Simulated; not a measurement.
# F6NaMnCs2, r2SCAN: a self-consistent calculation at fixed positions

Program: an electronic-structure code (development build), plane waves with its own PAW datasets. The cell is strained, with displaced atoms. It was generated, and needn't be a real material.

## Input

Lengths are in Å, energies in eV and positions fractional. Keys for the starting density, mixing and convergence are left out.

```yaml
crystal:
  lattice:
    - [-0.010903, 4.252876, 4.254957]
    - [4.27115, -0.05277, 4.296824]
    - [4.302833, 4.326426, -0.084453]
  atoms:
    - { symbol: F, position: [0.75154, 0.207735, 0.241998] }
    - { symbol: F, position: [0.214741, 0.780545, 0.234811] }
    - { symbol: F, position: [0.25613, 0.793225, 0.765748] }
    - { symbol: F, position: [0.802069, 0.20512, 0.784998] }
    - { symbol: F, position: [0.201223, 0.215135, 0.782324] }
    - { symbol: F, position: [0.762271, 0.799922, 0.219825] }
    - { symbol: Na, position: [0.498979, 0.491817, 0.487885] }
    - { symbol: Mn, position: [0.014104, 0.014861, 0.991841] }
    - { symbol: Cs, position: [0.271509, 0.244665, 0.235494] }
    - { symbol: Cs, position: [0.72925, 0.742911, 0.756265] }
kpoints:
  mp_grid: { grid: [4, 4, 4], shift: [0.5, 0.5, 0.0] }
magnetization:
  spin_polarized: false
scf:
  occupations: { method: fermi_dirac }
  lower_state_search: "off"
hamiltonian:
  pseudopotentials: { kind: paw }
  xc: r2scan
basis:
  ecutwfc: 500
```

## Result

- Free energy: -21632.4455 eV per cell, -2163.2446 eV per atom (its zero depends on the PAW datasets)
- Energy extrapolated to zero smearing: -21632.2611 eV per cell
- Valence electrons: 84
- k-points at the start of the run: 32
- Spin: not polarised

Electrons near each atom are the smooth valence density's integral over a sphere (radii in Å: F 0.96, Na 1.40, Mn 1.40, Cs 1.40). The spheres may overlap, only waves up to 11 Å⁻¹ are summed, and the values aren't ionic charges.

| Atom | Electrons |
|---|---|
| F 1 | 6.75 |
| F 2 | 6.75 |
| F 3 | 6.75 |
| F 4 | 6.77 |
| F 5 | 6.84 |
| F 6 | 6.73 |
| Na 7 | 8.25 |
| Mn 8 | 16.13 |
| Cs 9 | 6.72 |
| Cs 10 | 6.73 |

Long-wave Fourier components of the smooth valence density, as its integral over the cell times exp(-iG·r), in electrons:

| h k l | d, Å | Re | Im |
|---|---|---|---|
| 0 0 1 | 5.048 | 11.3 | -0.21 |
| 0 1 0 | 4.999 | 14.8 | -1.49 |
| 1 0 0 | 4.935 | 9.11 | -0.98 |
| 1 1 1 | 4.918 | 16.1 | -2.75 |
| 1 1 0 | 4.317 | 22.7 | -3.31 |
| 1 0 1 | 4.315 | 23.0 | 2.01 |
| 0 1 1 | 4.292 | 22.5 | -0.78 |
| 0 1 -1 | 3.097 | 14.0 | -2.08 |
| 1 0 -1 | 3.059 | 12.7 | -3.25 |
| 1 1 2 | 3.050 | 13.6 | 3.89 |
| 1 -1 0 | 3.036 | 13.5 | 2.47 |
| 1 2 1 | 3.029 | 15.1 | -0.35 |
| 2 1 1 | 3.008 | 13.1 | -2.24 |
| 1 1 -1 | 2.631 | -5.07 | -2.48 |

This state isn't known to be the ground state.
